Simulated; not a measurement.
# Zr4C2S2, PBE: a self-consistent calculation at fixed positions

Program: an electronic-structure code (development build), plane waves with its own PAW datasets. The cell is strained, with displaced atoms. It was generated, and needn't be a real material.

## Input

Lengths are in Å, energies in eV and positions fractional. Keys for the starting density, mixing and convergence are left out.

```yaml
crystal:
  lattice:
    - [1.66307, 2.905258, 0.076867]
    - [-1.650325, 2.8979, 0.011764]
    - [0.232156, 0.182474, 11.799319]
  atoms:
    - { symbol: Zr, position: [0.371884, 0.339447, 0.09578] }
    - { symbol: Zr, position: [0.651287, 0.671043, 0.599735] }
    - { symbol: Zr, position: [0.299887, 0.343711, 0.397243] }
    - { symbol: Zr, position: [0.678055, 0.699665, 0.901697] }
    - { symbol: C, position: [0.032216, 0.964618, 0.008072] }
    - { symbol: C, position: [0.993956, 0.969713, 0.494399] }
    - { symbol: S, position: [0.704265, 0.672128, 0.231238] }
    - { symbol: S, position: [0.381715, 0.313403, 0.739918] }
kpoints:
  mp_grid: { grid: [6, 6, 2], shift: [0.0, 0.5, 0.0] }
magnetization:
  spin_polarized: false
scf:
  occupations: { method: fermi_dirac, width: 0.0319 }
  lower_state_search: "off"
hamiltonian:
  pseudopotentials: { kind: paw }
  xc: pbe
basis:
  ecutwfc: 420
```

## Result

- Free energy: -19050.4138 eV per cell, -2381.3017 eV per atom (its zero depends on the PAW datasets)
- Energy extrapolated to zero smearing: -19050.4114 eV per cell
- Valence electrons: 68
- k-points at the start of the run: 36
- Spin: not polarised

Electrons near each atom are the smooth valence density's integral over a sphere (radii in Å: Zr 1.40, C 1.06, S 1.32). The spheres may overlap, only waves up to 11 Å⁻¹ are summed, and the values aren't ionic charges.

| Atom | Electrons |
|---|---|
| Zr 1 | 10.73 |
| Zr 2 | 10.49 |
| Zr 3 | 10.40 |
| Zr 4 | 10.39 |
| C 5 | 4.09 |
| C 6 | 4.01 |
| S 7 | 5.69 |
| S 8 | 5.69 |

Long-wave Fourier components of the smooth valence density, as the integral over the cell of the density times exp(-iG·r), in electrons:

| h k l | d, Å | Re | Im |
|---|---|---|---|
| 0 0 1 | 11.788 | 0.66 | -0.33 |
| 0 0 2 | 5.894 | 10.1 | -1.69 |
| 0 0 3 | 3.929 | 0.55 | -0.90 |
| 0 0 4 | 2.947 | -8.88 | 1.11 |
| 1 1 0 | 2.901 | -9.49 | 2.15 |
| 1 0 0 | 2.880 | -9.33 | 0.55 |
| 0 1 0 | 2.872 | -8.10 | 1.70 |
| 1 1 1 | 2.837 | 7.24 | 0.87 |
| 1 0 1 | 2.830 | -8.30 | -0.27 |
| 0 1 -1 | 2.802 | 7.59 | -0.40 |
| 1 1 -1 | 2.797 | -6.59 | 1.27 |
| 0 1 1 | 2.778 | -6.22 | 1.54 |
| 1 0 -1 | 2.767 | 5.81 | 2.42 |
| 1 0 2 | 2.640 | 3.97 | 2.05 |

This state isn't known to be the ground state.
